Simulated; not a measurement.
# Br6N6Hf6, PBE: a self-consistent calculation at fixed positions

Program: an electronic-structure code (development build), plane waves with its own PAW datasets. The cell is a slab in vacuum. It was generated, and needn't be a real material.

## Input

Lengths are in Å, energies in eV and positions fractional. Keys for the starting density, mixing and convergence are left out.

```yaml
crystal:
  lattice:
    - [4.026055, 0.0, 0.0]
    - [0.037122, 9.158401, 0.0]
    - [0.0, 0.0, 19.499554]
  atoms:
    - { symbol: Br, position: [0.26694, 0.323344, 0.017573] }
    - { symbol: Br, position: [0.207497, 0.177912, 0.187425] }
    - { symbol: Br, position: [0.158226, 0.014311, 0.35003] }
    - { symbol: Br, position: [0.706431, 0.50938, 0.155337] }
    - { symbol: Br, position: [0.659658, 0.366338, 0.321143] }
    - { symbol: Br, position: [0.633424, 0.215231, 0.484365] }
    - { symbol: "N", position: [0.217375, 0.853849, 0.120962] }
    - { symbol: "N", position: [0.180119, 0.696986, 0.285352] }
    - { symbol: "N", position: [0.132695, 0.550686, 0.450191] }
    - { symbol: "N", position: [0.742821, 0.996929, 0.048749] }
    - { symbol: "N", position: [0.716148, 0.842298, 0.214603] }
    - { symbol: "N", position: [0.659959, 0.694363, 0.381707] }
    - { symbol: Hf, position: [0.241743, 0.043393, 0.059793] }
    - { symbol: Hf, position: [0.176121, 0.903225, 0.227627] }
    - { symbol: Hf, position: [0.161087, 0.73953, 0.394522] }
    - { symbol: Hf, position: [0.719084, 0.794882, 0.113115] }
    - { symbol: Hf, position: [0.674218, 0.655651, 0.271966] }
    - { symbol: Hf, position: [0.638181, 0.497874, 0.442507] }
kpoints:
  mp_grid: { grid: [5, 2, 1], shift: [0.0, 0.0, 0.0] }
magnetization:
  spin_polarized: false
scf:
  occupations: { method: fermi_dirac }
  lower_state_search: "off"
hamiltonian:
  pseudopotentials: { kind: paw }
  xc: pbe
basis:
  ecutwfc: 420
```

## Result

- Free energy: -113355.0350 eV per cell, -6297.5019 eV per atom (its zero depends on the PAW datasets)
- Energy extrapolated to zero smearing: -113355.0350 eV per cell
- Valence electrons: 228
- k-points at the start of the run: 6
- Spin: not polarised

Electrons near each atom are the smooth valence density's integral over a sphere (radii in Å: Br 1.40, N 1.02, Hf 1.40). The spheres may overlap, only waves up to 11 Å⁻¹ are summed, and the values aren't ionic charges.

| Atom | Electrons |
|---|---|
| Br 1 | 6.07 |
| Br 2 | 6.13 |
| Br 3 | 6.19 |
| Br 4 | 6.13 |
| Br 5 | 6.12 |
| Br 6 | 6.07 |
| N 7 | 5.13 |
| N 8 | 5.10 |
| N 9 | 5.02 |
| N 10 | 4.93 |
| N 11 | 5.24 |
| N 12 | 5.12 |
| Hf 13 | 24.17 |
| Hf 14 | 24.44 |
| Hf 15 | 24.45 |
| Hf 16 | 24.36 |
| Hf 17 | 24.47 |
| Hf 18 | 24.15 |

Long-wave Fourier components of the smooth valence density, as the integral over the cell of the density times exp(-iG·r), in electrons:

| h k l | d, Å | Re | Im |
|---|---|---|---|
| 0 0 1 | 19.500 | -1.43 | -146 |
| 0 0 2 | 9.750 | -1.79 | -0.55 |
| 0 1 0 | 9.158 | 10.3 | 71.1 |
| 0 1 1 | 8.290 | 125 | -19.3 |
| 0 1 -1 | 8.290 | -4.91 | 1.00 |
| 0 1 2 | 6.675 | -14.8 | -90.6 |
| 0 1 -2 | 6.675 | 0.03 | 14.6 |
| 0 0 3 | 6.500 | -3.98 | -50.6 |
| 0 1 3 | 5.301 | 9.18 | -1.04 |
| 0 1 -3 | 5.301 | -0.19 | -3.98 |
| 0 0 4 | 4.875 | 0.99 | 4.65 |
| 0 2 0 | 4.579 | -3.46 | 0.04 |
| 0 2 1 | 4.458 | 8.97 | 30.5 |
| 0 2 -1 | 4.458 | 2.09 | 4.64 |

This state isn't known to be the ground state.
